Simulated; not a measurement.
# AgZr3, r2SCAN: a self-consistent calculation at fixed positions

Program: an electronic-structure code (development build), plane waves with its own PAW datasets. The cell matches entry 1509571 of the Crystallography Open Database, at 0.990 times its volume per atom.

## Input

Lengths are in Å, energies in eV and positions fractional. Keys for the starting density, mixing and convergence are left out.

```yaml
crystal:
  lattice:
    - [4.550532, 0.0, 0.0]
    - [0.0, 4.550532, 0.0]
    - [0.0, 0.0, 3.972497]
  atoms:
    - { symbol: Ag, position: [0.0, 0.0, 0.0] }
    - { symbol: Zr, position: [0.5, 0.5, 0.0] }
    - { symbol: Zr, position: [0.0, 0.5, 0.5] }
    - { symbol: Zr, position: [0.5, 0.0, 0.5] }
kpoints:
  mp_grid: { grid: [4, 4, 5], shift: [0.0, 0.0, 0.5] }
magnetization:
  spin_polarized: false
scf:
  occupations: { method: gaussian, width: 0.0521 }
  lower_state_search: "off"
hamiltonian:
  pseudopotentials: { kind: paw }
  xc: r2scan
basis:
  ecutwfc: 500
```

## Result

- Free energy: -20188.6248 eV per cell, -5047.1562 eV per atom (its zero depends on the PAW datasets)
- Energy extrapolated to zero smearing: -20188.6226 eV per cell
- Valence electrons: 55
- k-points at the start of the run: 18
- Spin: not polarised

Electrons near each atom are the smooth valence density's integral over a sphere (radii in Å: Ag 1.40, Zr 1.40). The spheres may overlap, only waves up to 11 Å⁻¹ are summed, and the values aren't ionic charges.

| Atom | Electrons |
|---|---|
| Ag 1 | 18.28 |
| Zr 2 | 10.18 |
| Zr 3 | 10.08 |
| Zr 4 | 10.08 |

Long-wave Fourier components of the smooth valence density, as its integral over the cell times exp(-iG·r), in electrons:

| h k l | d, Å | Re | Im |
|---|---|---|---|
| 0 1 0 | 4.551 | 7.13 | 0.00 |
| 1 0 0 | 4.551 | 7.13 | 0.00 |
| 0 0 1 | 3.973 | 7.15 | 0.00 |
| 1 1 0 | 3.218 | 6.95 | 0.00 |
| 1 -1 0 | 3.218 | 6.95 | 0.00 |
| 0 1 1 | 2.993 | 6.81 | 0.00 |
| 0 1 -1 | 2.993 | 6.81 | 0.00 |
| 1 0 1 | 2.993 | 6.81 | 0.00 |
| 1 0 -1 | 2.993 | 6.81 | 0.00 |
| 1 1 1 | 2.500 | 24.6 | 0.00 |
| 1 1 -1 | 2.500 | 24.6 | 0.00 |
| 1 -1 1 | 2.500 | 24.6 | 0.00 |
| 1 -1 -1 | 2.500 | 24.6 | 0.00 |
| 0 2 0 | 2.275 | 21.7 | 0.00 |

This state isn't known to be the ground state.
